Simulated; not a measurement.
# I2Sb2Se4Sn2, r2SCAN: a self-consistent calculation at fixed positions

Program: an electronic-structure code (development build), plane waves with its own PAW datasets. The cell is a known structure type with other elements put in, at an estimated volume. It was generated, and needn't be a real material.

## Input

Lengths are in Å, energies in eV and positions fractional. Keys for the starting density, mixing and convergence are left out.

```yaml
crystal:
  lattice:
    - [0.0, 4.103115, 0.0]
    - [6.77041, -2.051558, 0.0]
    - [0.2277, 0.0, -10.270771]
  atoms:
    - { symbol: I, position: [0.36336, 0.72672, 0.9229] }
    - { symbol: I, position: [0.63664, 0.27328, 0.0771] }
    - { symbol: Sb, position: [0.29385, 0.5877, 0.31524] }
    - { symbol: Sb, position: [0.70615, 0.4123, 0.68476] }
    - { symbol: Se, position: [0.07442, 0.14884, 0.74199] }
    - { symbol: Se, position: [0.92558, 0.85116, 0.25801] }
    - { symbol: Se, position: [0.3611, 0.7222, 0.55477] }
    - { symbol: Se, position: [0.6389, 0.2778, 0.44523] }
    - { symbol: Sn, position: [0.0, 0.0, 0.5] }
    - { symbol: Sn, position: [0.0, 0.0, 0.0] }
kpoints:
  mp_grid: { grid: [5, 3, 2], shift: [0.0, 0.0, 0.0] }
magnetization:
  spin_polarized: false
scf:
  occupations: { method: fermi_dirac, width: 0.0889 }
  lower_state_search: "off"
hamiltonian:
  pseudopotentials: { kind: paw }
  xc: r2scan
basis:
  ecutwfc: 500
```

## Result

- Free energy: -62046.4049 eV per cell, -6204.6405 eV per atom (its zero depends on the PAW datasets)
- Energy extrapolated to zero smearing: -62046.3804 eV per cell
- Valence electrons: 156
- k-points at the start of the run: 16
- Spin: not polarised

Electrons near each atom are the smooth valence density's integral over a sphere (radii in Å: I 1.40, Sb 1.40, Se 1.40, Sn 1.40). The spheres may overlap, only waves up to 11 Å⁻¹ are summed, and the values aren't ionic charges.

| Atom | Electrons |
|---|---|
| I 1 | 15.16 |
| I 2 | 15.16 |
| Sb 3 | 12.88 |
| Sb 4 | 12.88 |
| Se 5 | 15.06 |
| Se 6 | 15.06 |
| Se 7 | 15.03 |
| Se 8 | 15.03 |
| Sn 9 | 12.21 |
| Sn 10 | 12.23 |

Long-wave Fourier components of the smooth valence density, as its integral over the cell times exp(-iG·r), in electrons:

| h k l | d, Å | Re | Im |
|---|---|---|---|
| 0 0 1 | 10.271 | -13.2 | 0.00 |
| 0 1 0 | 6.769 | 9.99 | 0.00 |
| 0 1 1 | 5.710 | 20.5 | 0.00 |
| 0 1 -1 | 5.595 | -3.46 | 0.00 |
| 0 0 2 | 5.135 | 15.7 | 0.00 |
| 0 1 2 | 4.136 | -2.80 | 0.00 |
| 0 1 -2 | 4.048 | 26.7 | 0.00 |
| 1 0 0 | 3.927 | 4.15 | 0.00 |
| 1 -1 0 | 3.927 | 4.15 | 0.00 |
| 1 -1 -1 | 3.676 | 9.87 | 0.00 |
| 1 0 1 | 3.676 | 9.87 | 0.00 |
| 1 0 -1 | 3.660 | -5.48 | 0.00 |
| 1 -1 1 | 3.660 | -5.48 | 0.00 |
| 0 0 3 | 3.424 | 12.3 | 0.00 |

This state isn't known to be the ground state.
